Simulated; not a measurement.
# O2Al2Br6, a composed functional: a self-consistent calculation at fixed positions

Program: an electronic-structure code (development build), plane waves with its own PAW datasets. The cell is a known structure type with other elements put in, at an estimated volume. It was generated, and needn't be a real material.

## Input

Lengths are in Å, energies in eV and positions fractional. Keys for the starting density, mixing and convergence are left out.

```yaml
crystal:
  lattice:
    - [0.0, 3.720433, 0.0]
    - [8.126614, -1.860217, 0.0]
    - [3.601545, 0.0, -8.216246]
  atoms:
    - { symbol: O, position: [0.731, 0.462, 0.579] }
    - { symbol: O, position: [0.269, 0.538, 0.421] }
    - { symbol: Al, position: [0.196, 0.392, 0.6849] }
    - { symbol: Al, position: [0.804, 0.608, 0.3151] }
    - { symbol: Br, position: [0.33, 0.66, 0.7505] }
    - { symbol: Br, position: [0.67, 0.34, 0.2495] }
    - { symbol: Br, position: [0.6169, 0.2338, 0.9341] }
    - { symbol: Br, position: [0.3831, 0.7662, 0.0659] }
    - { symbol: Br, position: [0.0479, 0.0958, 0.6497] }
    - { symbol: Br, position: [0.9521, 0.9042, 0.3503] }
kpoints:
  mp_grid: { grid: [5, 3, 3], shift: [0.5, 0.5, 0.0] }
magnetization:
  spin_polarized: false
scf:
  occupations: { method: fermi_dirac, width: 0.0156 }
  lower_state_search: "off"
hamiltonian:
  pseudopotentials: { kind: paw }
  xc: { exchange: rpw86, correlation: lyp }
basis:
  ecutwfc: 420
```

## Result

- Free energy: -19153.8875 eV per cell, -1915.3888 eV per atom (its zero depends on the PAW datasets)
- Energy extrapolated to zero smearing: -19153.8802 eV per cell
- Valence electrons: 60
- k-points at the start of the run: 23
- Spin: not polarised

Electrons near each atom are the smooth valence density's integral over a sphere (radii in Å: O 0.95, Al 1.40, Br 1.40). The spheres may overlap, only waves up to 11 Å⁻¹ are summed, and the values aren't ionic charges.

| Atom | Electrons |
|---|---|
| O 1 | 5.55 |
| O 2 | 5.55 |
| Al 3 | 2.11 |
| Al 4 | 2.11 |
| Br 5 | 5.91 |
| Br 6 | 5.91 |
| Br 7 | 5.92 |
| Br 8 | 5.92 |
| Br 9 | 5.90 |
| Br 10 | 5.90 |

Long-wave Fourier components of the smooth valence density, as its integral over the cell times exp(-iG·r), in electrons:

| h k l | d, Å | Re | Im |
|---|---|---|---|
| 0 0 1 | 8.216 | -8.00 | 0.00 |
| 0 1 0 | 7.443 | -9.82 | 0.00 |
| 0 1 1 | 7.118 | 10.2 | 0.00 |
| 0 1 -1 | 4.663 | 3.37 | 0.00 |
| 0 1 2 | 4.426 | -2.57 | 0.00 |
| 0 0 2 | 4.108 | -1.16 | 0.00 |
| 0 2 1 | 4.057 | -6.70 | 0.00 |
| 0 2 0 | 3.721 | 1.15 | 0.00 |
| 1 -1 0 | 3.609 | -2.61 | 0.00 |
| 1 0 0 | 3.609 | -2.61 | 0.00 |
| 0 2 2 | 3.559 | 1.29 | 0.00 |
| 1 0 1 | 3.430 | -5.41 | 0.00 |
| 1 -1 -1 | 3.430 | -5.41 | 0.00 |
| 1 0 -1 | 3.192 | -8.64 | 0.00 |

This state isn't known to be the ground state.
